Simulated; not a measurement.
# Au3Cd3Ce3, a composed functional: a self-consistent calculation at fixed positions

Program: an electronic-structure code (development build), plane waves with its own PAW datasets. The cell is strained, with displaced atoms. It was generated, and needn't be a real material.

## Input

Lengths are in Å, energies in eV and positions fractional. Keys for the starting density, mixing and convergence are left out.

```yaml
crystal:
  lattice:
    - [7.810567, 0.026604, -0.039183]
    - [-3.882244, 6.896073, -0.079007]
    - [-0.02052, -0.059624, 4.147557]
  atoms:
    - { symbol: Au, position: [0.022053, 0.994507, 0.07364] }
    - { symbol: Cd, position: [0.833663, 0.016391, 0.453922] }
    - { symbol: Cd, position: [0.229184, 0.251184, 0.602117] }
    - { symbol: Cd, position: [0.993252, 0.745346, 0.493897] }
    - { symbol: Au, position: [0.325449, 0.641093, 0.557969] }
    - { symbol: Au, position: [0.637619, 0.336453, 0.499585] }
    - { symbol: Ce, position: [0.405819, 0.009367, 0.021317] }
    - { symbol: Ce, position: [0.564294, 0.580875, 0.957063] }
    - { symbol: Ce, position: [0.993032, 0.426245, 0.911979] }
kpoints:
  mp_grid: { grid: [3, 3, 4], shift: [0.5, 0.5, 0.5] }
magnetization:
  spin_polarized: false
scf:
  occupations: { method: fermi_dirac }
  lower_state_search: standard
hamiltonian:
  pseudopotentials: { kind: paw }
  xc: { exchange: r2scan, correlation: pbe }
basis:
  ecutwfc: 500
```

## Result

- Free energy: -84056.6873 eV per cell, -9339.6319 eV per atom (its zero depends on the PAW datasets)
- Energy extrapolated to zero smearing: -84056.3578 eV per cell
- Valence electrons: 153
- k-points at the start of the run: 18
- Spin: not polarised

Electrons near each atom are the smooth valence density's integral over a sphere (radii in Å: Au 1.40, Cd 1.40, Ce 1.40). The spheres may overlap, only waves up to 11 Å⁻¹ are summed, and the values aren't ionic charges.

| Atom | Electrons |
|---|---|
| Au 1 | 18.25 |
| Cd 2 | 19.10 |
| Cd 3 | 18.95 |
| Cd 4 | 18.88 |
| Au 5 | 18.02 |
| Au 6 | 17.94 |
| Ce 7 | 9.23 |
| Ce 8 | 9.33 |
| Ce 9 | 9.31 |

Long-wave Fourier components of the smooth valence density, as its integral over the cell times exp(-iG·r), in electrons:

| h k l | d, Å | Re | Im |
|---|---|---|---|
| 0 1 0 | 6.907 | 7.46 | -2.90 |
| 1 0 0 | 6.818 | 20.6 | -7.32 |
| 1 -1 0 | 6.780 | 23.6 | -3.51 |
| 0 0 1 | 4.146 | -40.0 | 7.71 |
| 1 1 0 | 3.978 | 27.5 | 18.6 |
| 1 -2 0 | 3.955 | 22.4 | 13.9 |
| 2 -1 0 | 3.905 | 26.5 | -7.49 |
| 0 1 -1 | 3.601 | 3.54 | 19.3 |
| 1 0 -1 | 3.579 | -17.2 | 4.68 |
| 1 -1 1 | 3.546 | -5.53 | -2.87 |
| 1 -1 -1 | 3.529 | 4.97 | -0.14 |
| 0 1 1 | 3.511 | 15.6 | -17.2 |
| 1 0 1 | 3.507 | 12.5 | -10.1 |
| 0 2 0 | 3.454 | 1.16 | -4.92 |

This state isn't known to be the ground state.
